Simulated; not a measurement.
# CuC2N2S2, r2SCAN: a self-consistent calculation at fixed positions

Program: an electronic-structure code (development build), plane waves with its own PAW datasets. The cell is a slab in vacuum. It was generated, and needn't be a real material.

## Input

Lengths are in Å, energies in eV and positions fractional. Keys for the starting density, mixing and convergence are left out.

```yaml
crystal:
  lattice:
    - [5.957281, 0.0, 0.0]
    - [1.13682, -5.201612, 0.0]
    - [0.0, 0.0, 19.40631883]
  atoms:
    - { symbol: Cu, position: [0.004006, 0.106432, 0.50073274] }
    - { symbol: C, position: [0.801183, 0.673158, 0.54345092] }
    - { symbol: C, position: [0.215923, 0.544225, 0.45723869] }
    - { symbol: "N", position: [0.16293, 0.360547, 0.47152575] }
    - { symbol: "N", position: [0.84961, 0.85966, 0.53031666] }
    - { symbol: S, position: [0.725019, 0.400526, 0.56199833] }
    - { symbol: S, position: [0.288288, 0.813212, 0.43800167] }
kpoints:
  mp_grid: { grid: [3, 4, 1], shift: [0.0, 0.5, 0.0] }
magnetization:
  spin_polarized: false
scf:
  occupations: { method: gaussian, width: 0.2615 }
  lower_state_search: "off"
hamiltonian:
  pseudopotentials: { kind: paw }
  xc: r2scan
efield:
  axis: 3
  dipole_correction: true
basis:
  ecutwfc: 500
```

## Result

- Free energy: -9713.4424 eV per cell, -1387.6346 eV per atom (its zero depends on the PAW datasets)
- Energy extrapolated to zero smearing: -9713.3977 eV per cell
- Valence electrons: 49
- k-points at the start of the run: 6
- Spin: not polarised

Electrons near each atom are the smooth valence density's integral over a sphere (radii in Å: Cu 1.40, C 1.06, N 1.02, S 1.32). The spheres may overlap, only waves up to 11 Å⁻¹ are summed, and the values aren't ionic charges.

| Atom | Electrons |
|---|---|
| Cu 1 | 18.99 |
| C 2 | 5.02 |
| C 3 | 5.05 |
| N 4 | 5.51 |
| N 5 | 5.55 |
| S 6 | 5.62 |
| S 7 | 5.67 |

Long-wave Fourier components of the smooth valence density, as the integral over the cell of the density times exp(-iG·r), in electrons:

| h k l | d, Å | Re | Im |
|---|---|---|---|
| 0 0 1 | 19.406 | -47.0 | 0.16 |
| 0 0 2 | 9.703 | 41.6 | -0.30 |
| 0 0 3 | 6.469 | -34.2 | 0.41 |
| 1 0 0 | 5.820 | 22.3 | -0.66 |
| 1 0 1 | 5.575 | -28.7 | 1.07 |
| 1 0 -1 | 5.575 | -15.5 | 0.26 |
| 0 1 0 | 5.202 | 6.82 | -5.28 |
| 0 1 1 | 5.024 | -6.26 | 4.99 |
| 0 1 -1 | 5.024 | -8.03 | 6.12 |
| 1 0 2 | 4.991 | 33.4 | -1.42 |
| 1 0 -2 | 4.991 | 9.71 | 0.06 |
| 0 0 4 | 4.852 | 26.3 | -0.48 |
| 0 1 2 | 4.584 | 6.75 | -5.56 |
| 0 1 -2 | 4.584 | 9.27 | -7.02 |

This state isn't known to be the ground state.
